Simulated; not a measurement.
# Ti3O12Ba4, PBE +U: a self-consistent calculation at fixed positions

Program: an electronic-structure code (development build), plane waves with its own PAW datasets. The cell is a crystal's, with a point defect. It was generated, and needn't be a real material.

## Input

Lengths are in Å, energies in eV and positions fractional. Keys for the starting density, mixing and convergence are left out.

```yaml
crystal:
  lattice:
    - [3.99964043, 3.99964043, 0.0]
    - [-3.99964043, 3.99964043, 0.0]
    - [0.0, 0.0, 7.99928086]
  atoms:
    - { symbol: Ti, position: [0.0, 0.0, 0.5], spin: 0.6 }
    - { symbol: Ti, position: [0.510600861, 0.510600861, 0.0], spin: 0.6 }
    - { symbol: Ti, position: [0.5, 0.5, 0.5], spin: 0.6 }
    - { symbol: O, position: [0.256090631, 0.743909369, 0.0], spin: 2.0 }
    - { symbol: O, position: [0.25, 0.75, 0.5], spin: 0.6 }
    - { symbol: O, position: [0.743909369, 0.256090631, 0.0], spin: 1.0 }
    - { symbol: O, position: [0.75, 0.25, 0.5], spin: 0.6 }
    - { symbol: O, position: [0.256090631, 0.256090631, 0.0], spin: 1.0 }
    - { symbol: O, position: [0.25, 0.25, 0.5], spin: 0.6 }
    - { symbol: O, position: [0.743909369, 0.743909369, 0.0], spin: 0.6 }
    - { symbol: O, position: [0.75, 0.75, 0.5], spin: 0.6 }
    - { symbol: O, position: [0.0, 0.0, 0.256090631], spin: 0.6 }
    - { symbol: O, position: [0.0, 0.0, 0.743909369], spin: 0.6 }
    - { symbol: O, position: [0.5, 0.5, 0.25], spin: 0.6 }
    - { symbol: O, position: [0.5, 0.5, 0.75], spin: 0.6 }
    - { symbol: Ba, position: [0.5, 0.0, 0.25], spin: 0.6 }
    - { symbol: Ba, position: [0.5, 0.0, 0.75], spin: 0.6 }
    - { symbol: Ba, position: [0.0, 0.5, 0.25], spin: 0.6 }
    - { symbol: Ba, position: [0.0, 0.5, 0.75], spin: 0.6 }
kpoints:
  mp_grid: { grid: [3, 3, 3], shift: [0.5, 0.5, 0.5] }
magnetization:
  spin_polarized: true
scf:
  occupations: { method: fermi_dirac, width: 0.0246 }
  lower_state_search: "off"
hamiltonian:
  pseudopotentials: { kind: paw }
  xc: pbe
  hubbard:
    projectors: all-electron-ortho-atomic
    sites: [{ species: O, l: p, u_eff: 5.89 }]
basis:
  ecutwfc: 420
total_charge: -1
```

## Result

- Free energy: -38090.2471 eV per cell, -2004.7498 eV per atom (its zero depends on the PAW datasets)
- Valence electrons: 149
- Spin: collinear
- Total spin moment of the cell: about 3.0 μB

Electrons near each atom are the smooth valence density's integral over a sphere (radii in Å: Ti 1.40, O 0.95, Ba 1.40). The spheres may overlap, only waves up to 11 Å⁻¹ are summed, and the values aren't ionic charges. The spin moments are the program's own, from other spheres that don't overlap.

| Atom | Electrons | Spin moment, μB |
|---|---|---|
| Ti 1 | 11.72 | -0.17 |
| Ti 2 | 11.97 | -0.10 |
| Ti 3 | 11.58 | 0.00 |
| O 4 | 5.53 | 0.71 |
| O 5 | 5.80 | 0.01 |
| O 6 | 5.65 | 0.26 |
| O 7 | 5.80 | 0.01 |
| O 8 | 5.50 | 0.78 |
| O 9 | 5.80 | 0.01 |
| O 10 | 5.71 | 0.10 |
| O 11 | 5.80 | 0.01 |
| O 12 | 5.58 | 0.50 |
| O 13 | 5.58 | 0.50 |
| O 14 | 5.80 | 0.01 |
| O 15 | 5.80 | 0.01 |
| Ba 16 | 7.44 | 0.00 |
| Ba 17 | 7.44 | 0.00 |
| Ba 18 | 7.44 | 0.00 |
| Ba 19 | 7.44 | 0.00 |

Long-wave Fourier components of the smooth valence density, as its integral over the cell times exp(-iG·r), in electrons:

| h k l | d, Å | Re | Im |
|---|---|---|---|
| 0 0 1 | 7.999 | -11.3 | 0.00 |
| 1 0 0 | 5.656 | -10.8 | 0.95 |
| 0 1 0 | 5.656 | -10.7 | 0.67 |
| 1 0 1 | 4.618 | -10.4 | 0.96 |
| 1 0 -1 | 4.618 | -10.4 | 0.96 |
| 0 1 1 | 4.618 | -10.3 | 0.62 |
| 0 1 -1 | 4.618 | -10.3 | 0.62 |
| 1 -1 0 | 4.000 | 25.6 | -0.02 |
| 0 0 2 | 4.000 | 25.4 | 0.00 |
| 1 1 0 | 4.000 | 25.5 | -1.19 |
| 1 -1 1 | 3.577 | -8.16 | -0.03 |
| 1 -1 -1 | 3.577 | -8.16 | -0.03 |
| 1 1 1 | 3.577 | -8.25 | -1.12 |
| 1 1 -1 | 3.577 | -8.25 | -1.12 |

This state isn't known to be the ground state.
